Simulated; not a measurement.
# Al8UCr4, r2SCAN: a self-consistent calculation at fixed positions

Program: an electronic-structure code (development build), plane waves with its own PAW datasets. The cell matches entry 1523292 of the Crystallography Open Database, at 1.035 times its volume per atom.

## Input

Lengths are in Å, energies in eV and positions fractional. Keys for the starting density, mixing and convergence are left out.

```yaml
crystal:
  lattice:
    - [-4.496939, 4.496939, 2.57833607]
    - [4.496939, -4.496939, 2.57833607]
    - [4.496939, 4.496939, -2.57833607]
  atoms:
    - { symbol: Al, position: [0.0, 0.3435, 0.3435] }
    - { symbol: Al, position: [0.3435, 0.0, 0.3435] }
    - { symbol: Al, position: [0.0, 0.6565, 0.6565] }
    - { symbol: Al, position: [0.6565, 0.0, 0.6565] }
    - { symbol: U, position: [0.0, 0.0, 0.0] }
    - { symbol: Al, position: [0.5, 0.284, 0.784] }
    - { symbol: Al, position: [0.284, 0.5, 0.784] }
    - { symbol: Al, position: [0.5, 0.716, 0.216] }
    - { symbol: Al, position: [0.716, 0.5, 0.216] }
    - { symbol: Cr, position: [0.5, 0.5, 0.5] }
    - { symbol: Cr, position: [0.5, 0.0, 0.0] }
    - { symbol: Cr, position: [0.0, 0.0, 0.5] }
    - { symbol: Cr, position: [0.0, 0.5, 0.0] }
kpoints:
  mp_grid: { grid: [4, 4, 3], shift: [0.5, 0.5, 0.5] }
magnetization:
  spin_polarized: false
scf:
  occupations: { method: methfessel_paxton, width: 0.0457 }
  lower_state_search: standard
hamiltonian:
  pseudopotentials: { kind: paw }
  xc: r2scan
basis:
  ecutwfc: 500
```

## Result

- Free energy: -31953.2252 eV per cell, -2457.9404 eV per atom (its zero depends on the PAW datasets)
- Energy extrapolated to zero smearing: -31953.2257 eV per cell
- Valence electrons: 94
- k-points at the start of the run: 16
- Spin: not polarised

Electrons near each atom are the smooth valence density's integral over a sphere (radii in Å: Al 1.40, U 1.40, Cr 1.40). The spheres may overlap, only waves up to 11 Å⁻¹ are summed, and the values aren't ionic charges.

| Atom | Electrons |
|---|---|
| Al 1 | 2.17 |
| Al 2 | 2.17 |
| Al 3 | 2.17 |
| Al 4 | 2.17 |
| U 5 | 10.75 |
| Al 6 | 2.34 |
| Al 7 | 2.34 |
| Al 8 | 2.34 |
| Al 9 | 2.34 |
| Cr 10 | 13.54 |
| Cr 11 | 13.54 |
| Cr 12 | 13.54 |
| Cr 13 | 13.54 |

Long-wave Fourier components of the smooth valence density, as the integral over the cell of the density times exp(-iG·r), in electrons:

| h k l | d, Å | Re | Im |
|---|---|---|---|
| 0 0 1 | 6.360 | 8.25 | 0.00 |
| 1 -1 0 | 6.360 | 8.26 | 0.00 |
| 1 -1 1 | 4.497 | -35.4 | 0.00 |
| 1 -1 -1 | 4.497 | -35.4 | 0.00 |
| 0 1 0 | 4.473 | 6.64 | 0.00 |
| 0 1 -1 | 4.473 | 6.64 | 0.00 |
| 1 0 0 | 4.473 | 6.64 | 0.00 |
| 1 0 -1 | 4.473 | 6.64 | 0.00 |
| 0 0 2 | 3.180 | 41.5 | 0.00 |
| 2 -2 0 | 3.180 | 41.4 | 0.00 |
| 0 1 1 | 3.171 | 5.52 | 0.00 |
| 0 1 -2 | 3.171 | 5.51 | 0.00 |
| 1 0 1 | 3.171 | 5.52 | 0.00 |
| 1 0 -2 | 3.171 | 5.51 | 0.00 |

This state isn't known to be the ground state. Spin polarisation was switched off, and a magnetic state may lie much lower.
